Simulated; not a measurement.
# CrO3Sr2, r2SCAN0: a self-consistent calculation at fixed positions

Program: an electronic-structure code (development build), plane waves with its own PAW datasets. The cell is a known structure type with other elements put in, at an estimated volume. It was generated, and needn't be a real material.

## Input

Lengths are in Å, energies in eV and positions fractional. Keys for the starting density, mixing and convergence are left out.

```yaml
crystal:
  lattice:
    - [2.54397156, 2.39887658, 0.0]
    - [2.54397156, -2.39887658, 0.0]
    - [1.61606067, 0.0, -11.2984879]
  atoms:
    - { symbol: Cr, position: [0.702, 0.702, 0.495], spin: 3.0 }
    - { symbol: O, position: [0.183, 0.183, 0.503] }
    - { symbol: O, position: [0.837, 0.837, 0.323] }
    - { symbol: Sr, position: [0.312, 0.312, 0.273] }
    - { symbol: Sr, position: [0.182, 0.182, 0.719] }
    - { symbol: O, position: [0.718, 0.718, 0.662] }
kpoints:
  mp_grid: { grid: [3, 3, 1], shift: [0, 0, 0] }
magnetization:
  spin_polarized: true
scf:
  occupations: { method: fermi_dirac }
hamiltonian:
  pseudopotentials: { kind: paw }
  xc: r2scan0
basis:
  ecutwfc: 500
```

## Result

The hybrid ran on the mesh above. Its free energy and density were then corrected to a 5×5×2 mesh, by adding the change that an r2SCAN run showed between the two meshes.

- Free energy: -12200.9404 eV per cell, -2033.4901 eV per atom (its zero depends on the PAW datasets)
- Valence electrons: 52
- k-points at the start of the run: 4
- Spin: collinear
- Total spin moment of the cell: about 3.6 μB

Electrons near each atom are the smooth valence density's integral over a sphere (radii in Å: Cr 1.40, O 0.95, Sr 1.40). The spheres may overlap, only waves up to 11 Å⁻¹ are summed, and the values aren't ionic charges. The spin moments are the program's own, from other spheres that don't overlap.

| Atom | Electrons | Spin moment, μB |
|---|---|---|
| Cr 1 | 13.18 | 2.85 |
| O 2 | 5.59 | -0.17 |
| O 3 | 5.74 | 0.02 |
| Sr 4 | 8.10 | 0.01 |
| Sr 5 | 8.09 | 0.01 |
| O 6 | 5.75 | 0.02 |

Long-wave Fourier components of the smooth valence density, as its integral over the cell times exp(-iG·r), in electrons:

| h k l | d, Å | Re | Im |
|---|---|---|---|
| 0 0 1 | 11.299 | -28.4 | -0.66 |
| 0 0 2 | 5.649 | -2.56 | -0.76 |
| 0 0 3 | 3.766 | 0.73 | 1.23 |
| 0 1 0 | 3.474 | 0.84 | 4.40 |
| 1 0 0 | 3.474 | 0.84 | 4.40 |
| 0 1 1 | 3.416 | 0.12 | -6.71 |
| 1 0 1 | 3.416 | 0.12 | -6.71 |
| 0 1 -1 | 3.233 | 0.25 | -8.57 |
| 1 0 -1 | 3.233 | 0.25 | -8.57 |
| 0 1 2 | 3.097 | -2.24 | 9.78 |
| 1 0 2 | 3.097 | -2.24 | 9.78 |
| 0 1 -2 | 2.838 | -1.81 | 6.55 |
| 1 0 -2 | 2.838 | -1.81 | 6.55 |
| 0 0 4 | 2.825 | 16.4 | 0.79 |

This state isn't known to be the ground state. A hybrid can settle in a wrong state on a partly filled d or f shell, so these values are doubtful.
